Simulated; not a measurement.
# CoSc3C4, PBE: a self-consistent calculation at fixed positions

Program: an electronic-structure code (development build), plane waves with its own PAW datasets. The cell is a known structure type with other elements put in, then strained and with its atoms displaced. It was generated, and needn't be a real material.

## Input

Lengths are in Å, energies in eV and positions fractional. Keys for the starting density, mixing and convergence are left out.

```yaml
crystal:
  lattice:
    - [-0.002447, 4.441561, 0.000384]
    - [3.419086, -0.001882, -0.000357]
    - [1.70896, 2.219309, -6.132243]
  atoms:
    - { symbol: Co, position: [0.000327, 0.496549, 0.996804] }
    - { symbol: Sc, position: [0.485142, 0.011808, 0.000888] }
    - { symbol: Sc, position: [0.802587, 0.797985, 0.384434] }
    - { symbol: Sc, position: [0.199719, 0.172457, 0.615539] }
    - { symbol: C, position: [0.458091, 0.610852, 0.7573] }
    - { symbol: C, position: [0.794781, 0.625381, 0.752693] }
    - { symbol: C, position: [0.530592, 0.357696, 0.260873] }
    - { symbol: C, position: [0.208434, 0.37305, 0.2556] }
kpoints:
  mp_grid: { grid: [4, 6, 3], shift: [0.0, 0.0, 0.0] }
magnetization:
  spin_polarized: false
scf:
  occupations: { method: cold, width: 0.0435 }
  lower_state_search: "off"
hamiltonian:
  pseudopotentials: { kind: paw }
  xc: pbe
basis:
  ecutwfc: 420
```

## Result

- Free energy: -12540.7271 eV per cell, -1567.5909 eV per atom (its zero depends on the PAW datasets)
- Energy extrapolated to zero smearing: -12540.7269 eV per cell
- Valence electrons: 66
- k-points at the start of the run: 38
- Spin: not polarised

Electrons near each atom are the smooth valence density's integral over a sphere (radii in Å: Co 1.39, Sc 1.40, C 1.06). The spheres may overlap, only waves up to 11 Å⁻¹ are summed, and the values aren't ionic charges.

| Atom | Electrons |
|---|---|
| Co 1 | 16.97 |
| Sc 2 | 9.88 |
| Sc 3 | 9.79 |
| Sc 4 | 9.83 |
| C 5 | 4.05 |
| C 6 | 4.01 |
| C 7 | 4.08 |
| C 8 | 4.08 |

Long-wave Fourier components of the smooth valence density, as its integral over the cell times exp(-iG·r), in electrons:

| h k l | d, Å | Re | Im |
|---|---|---|---|
| 0 0 1 | 6.132 | 10.9 | 0.28 |
| 1 0 0 | 4.176 | 7.33 | -1.05 |
| 1 0 1 | 4.176 | 8.37 | -0.31 |
| 0 1 1 | 3.294 | -9.18 | -0.75 |
| 0 1 0 | 3.293 | -8.30 | -0.70 |
| 0 0 2 | 3.066 | 11.1 | 1.25 |
| 1 0 -1 | 3.008 | -1.27 | -0.85 |
| 1 0 2 | 3.008 | -1.88 | -0.25 |
| 1 -1 0 | 2.711 | -1.79 | -2.01 |
| 1 1 1 | 2.708 | -1.82 | 0.57 |
| 0 1 2 | 2.623 | -9.85 | -2.31 |
| 0 1 -1 | 2.623 | -10.2 | -0.81 |
| 1 -1 -1 | 2.480 | -24.9 | 0.35 |
| 1 -1 1 | 2.479 | -23.8 | 0.19 |

This state isn't known to be the ground state.
